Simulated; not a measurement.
# CdV3B, PBE: a self-consistent calculation at fixed positions

Program: an electronic-structure code (development build), plane waves with its own PAW datasets. The cell is a crystal's, with a point defect. It was generated, and needn't be a real material.

## Input

Lengths are in Å, energies in eV and positions fractional. Keys for the starting density, mixing and convergence are left out.

```yaml
crystal:
  lattice:
    - [4.985992, -0.007574, 0.006404]
    - [-0.007574, 4.962456, -0.201694]
    - [0.006404, -0.201694, 5.363248]
  atoms:
    - { symbol: Cd, position: [0.999803, 0.009744, 0.009039] }
    - { symbol: V, position: [0.507837, 0.996119, 0.498226] }
    - { symbol: V, position: [0.998254, 0.500209, 0.499211] }
    - { symbol: V, position: [0.492356, 0.496587, 0.00051] }
    - { symbol: B, position: [0.496881, 0.046088, 0.971238] }
kpoints:
  mp_grid: { grid: [4, 4, 4], shift: [0.0, 0.0, 0.5] }
magnetization:
  spin_polarized: false
scf:
  occupations: { method: fermi_dirac }
  lower_state_search: "off"
hamiltonian:
  pseudopotentials: { kind: paw }
  xc: pbe
basis:
  ecutwfc: 420
```

## Result

- Free energy: -17137.5413 eV per cell, -3427.5083 eV per atom (its zero depends on the PAW datasets)
- Energy extrapolated to zero smearing: -17137.3386 eV per cell
- Valence electrons: 62
- k-points at the start of the run: 32
- Spin: not polarised

Electrons near each atom are the smooth valence density's integral over a sphere (radii in Å: Cd 1.40, V 1.40, B 1.15). The spheres may overlap, only waves up to 11 Å⁻¹ are summed, and the values aren't ionic charges.

| Atom | Electrons |
|---|---|
| Cd 1 | 18.57 |
| V 2 | 11.44 |
| V 3 | 11.38 |
| V 4 | 11.55 |
| B 5 | 2.41 |

Long-wave Fourier components of the smooth valence density, as its integral over the cell times exp(-iG·r), in electrons:

| h k l | d, Å | Re | Im |
|---|---|---|---|
| 0 0 1 | 5.351 | 8.68 | -0.77 |
| 1 0 0 | 4.986 | 3.94 | 0.11 |
| 0 1 0 | 4.951 | 8.41 | -1.67 |
| 0 1 -1 | 3.784 | 7.46 | -1.41 |
| 1 0 1 | 3.652 | 4.02 | -2.17 |
| 1 0 -1 | 3.643 | 4.00 | 0.09 |
| 1 -1 0 | 3.518 | 4.11 | 1.15 |
| 1 1 0 | 3.508 | 4.05 | 0.40 |
| 0 1 1 | 3.500 | 7.26 | -2.41 |
| 1 -1 1 | 3.020 | 37.0 | -0.81 |
| 1 1 -1 | 3.009 | 36.9 | 0.95 |
| 1 -1 -1 | 2.866 | 35.4 | 0.98 |
| 1 1 1 | 2.864 | 35.4 | -0.84 |
| 0 0 2 | 2.675 | 35.8 | -0.83 |

This state isn't known to be the ground state.
